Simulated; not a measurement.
# Ti2Si4, a composed functional: a self-consistent calculation at fixed positions

Program: an electronic-structure code (development build), plane waves with its own PAW datasets. The cell is strained, with displaced atoms. It was generated, and needn't be a real material.

## Input

Lengths are in Å, energies in eV and positions fractional. Keys for the starting density, mixing and convergence are left out.

```yaml
crystal:
  lattice:
    - [-4.090421, 2.383873, -0.009419]
    - [0.034133, 2.425952, 4.270633]
    - [4.115749, 2.427578, 0.032073]
  atoms:
    - { symbol: Ti, position: [0.956604, 0.034814, 0.955724] }
    - { symbol: Ti, position: [0.773679, 0.498305, 0.289506] }
    - { symbol: Si, position: [0.717508, 0.013916, 0.310759] }
    - { symbol: Si, position: [0.338088, 0.029472, 0.684652] }
    - { symbol: Si, position: [0.178406, 0.4641, 0.011051] }
    - { symbol: Si, position: [0.451501, 0.469689, 0.55872] }
kpoints:
  mp_grid: { grid: [5, 4, 5], shift: [0.5, 0.5, 0.0] }
magnetization:
  spin_polarized: false
scf:
  occupations: { method: fermi_dirac, width: 0.0513 }
  lower_state_search: "off"
hamiltonian:
  pseudopotentials: { kind: paw }
  xc: { exchange: r2scan, correlation: pbesol }
basis:
  ecutwfc: 500
```

## Result

- Free energy: -7581.3983 eV per cell, -1263.5664 eV per atom (its zero depends on the PAW datasets)
- Energy extrapolated to zero smearing: -7581.3909 eV per cell
- Valence electrons: 40
- k-points at the start of the run: 50
- Spin: not polarised

Electrons near each atom are the smooth valence density's integral over a sphere (radii in Å: Ti 1.40, Si 1.40). The spheres may overlap, only waves up to 11 Å⁻¹ are summed, and the values aren't ionic charges.

| Atom | Electrons |
|---|---|
| Ti 1 | 11.40 |
| Ti 2 | 11.36 |
| Si 3 | 3.75 |
| Si 4 | 3.69 |
| Si 5 | 3.71 |
| Si 6 | 3.94 |

Long-wave Fourier components of the smooth valence density, as its integral over the cell times exp(-iG·r), in electrons:

| h k l | d, Å | Re | Im |
|---|---|---|---|
| 0 1 0 | 4.259 | -0.18 | -3.64 |
| 1 0 -1 | 4.103 | -0.18 | -0.91 |
| 0 1 1 | 3.765 | 9.47 | 8.47 |
| 0 0 1 | 3.725 | 4.87 | -5.43 |
| 1 1 0 | 3.722 | 6.47 | -5.35 |
| 1 0 0 | 3.713 | 7.28 | 8.97 |
| 1 -1 -1 | 2.970 | 11.5 | 2.86 |
| 1 1 -1 | 2.940 | 11.5 | -0.36 |
| 1 1 1 | 2.405 | 0.31 | 4.24 |
| 0 2 1 | 2.361 | 4.26 | -6.52 |
| 1 2 0 | 2.343 | 6.10 | 4.39 |
| 1 -1 0 | 2.337 | 4.20 | -2.53 |
| 0 1 -1 | 2.333 | 6.21 | -8.22 |
| 1 -1 -2 | 2.308 | 4.55 | 5.60 |

This state isn't known to be the ground state.
